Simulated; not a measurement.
# Ba2Ti2O6, r2SCAN +U: a self-consistent calculation at fixed positions

Program: an electronic-structure code (development build), plane waves with its own PAW datasets. The cell matches entry 9015616 of the Crystallography Open Database, at 1.014 times its volume per atom.

## Input

Lengths are in Å, energies in eV and positions fractional. Keys for the starting density, mixing and convergence are left out.

```yaml
crystal:
  lattice:
    - [4.03282235, 0.01099001, 4.02177207]
    - [0.01102015, 4.02178211, 0.0]
    - [4.01078205, -0.01099001, -4.02177207]
  atoms:
    - { symbol: Ba, position: [0.0, 0.0, 0.0] }
    - { symbol: Ba, position: [0.5, 0.0, 0.5] }
    - { symbol: Ti, position: [0.4847, 0.4847, 0.0] }
    - { symbol: Ti, position: [0.9847, 0.4847, 0.5] }
    - { symbol: O, position: [0.26355, 0.5088, 0.24525] }
    - { symbol: O, position: [0.76355, 0.5088, 0.74525] }
    - { symbol: O, position: [0.26355, 0.5088, 0.75475] }
    - { symbol: O, position: [0.76355, 0.5088, 0.25475] }
    - { symbol: O, position: [0.0088, 0.0183, 0.5] }
    - { symbol: O, position: [0.5088, 0.0183, 0.0] }
kpoints:
  mp_grid: { grid: [3, 5, 3], shift: [0.5, 0.5, 0.0] }
magnetization:
  spin_polarized: true
scf:
  occupations: { method: cold, width: 0.0474 }
hamiltonian:
  pseudopotentials: { kind: paw }
  xc: r2scan
  hubbard: { projectors: atomic, sites: [{ species: Ti, l: d, u_eff: 3.35 }] }
basis:
  ecutwfc: 500
```

## Result

- Free energy: -20360.1006 eV per cell, -2036.0101 eV per atom (its zero depends on the PAW datasets)
- Energy extrapolated to zero smearing: -20360.1006 eV per cell
- Valence electrons: 80
- k-points at the start of the run: 16
- Spin: collinear, with every site's spin moment under 0.01 μB

Electrons near each atom are the smooth valence density's integral over a sphere (radii in Å: Ba 1.40, Ti 1.40, O 0.95). The spheres may overlap, only waves up to 11 Å⁻¹ are summed, and the values aren't ionic charges.

| Atom | Electrons |
|---|---|
| Ba 1 | 7.43 |
| Ba 2 | 7.43 |
| Ti 3 | 11.78 |
| Ti 4 | 11.78 |
| O 5 | 5.76 |
| O 6 | 5.76 |
| O 7 | 5.76 |
| O 8 | 5.76 |
| O 9 | 5.76 |
| O 10 | 5.76 |

Long-wave Fourier components of the smooth valence density, as its integral over the cell times exp(-iG·r), in electrons:

| h k l | d, Å | Re | Im |
|---|---|---|---|
| 1 0 -1 | 4.022 | -17.0 | -1.74 |
| 1 0 1 | 4.022 | -17.0 | -1.74 |
| 0 1 0 | 4.022 | -17.0 | -1.74 |
| 2 0 0 | 2.848 | 11.0 | 4.73 |
| 1 1 -1 | 2.848 | 11.0 | 4.73 |
| 1 1 1 | 2.848 | 11.0 | 4.73 |
| 0 0 2 | 2.840 | 11.0 | 0.00 |
| 1 -1 -1 | 2.840 | 11.0 | 0.00 |
| 1 -1 1 | 2.840 | 11.0 | 0.00 |
| 2 1 0 | 2.328 | 14.3 | -8.32 |
| 0 1 2 | 2.320 | 14.3 | -2.79 |
| 0 1 -2 | 2.320 | 14.3 | -2.79 |
| 2 -1 0 | 2.320 | 14.3 | -2.79 |
| 2 0 -2 | 2.011 | 29.6 | -0.99 |

This state isn't known to be the ground state.
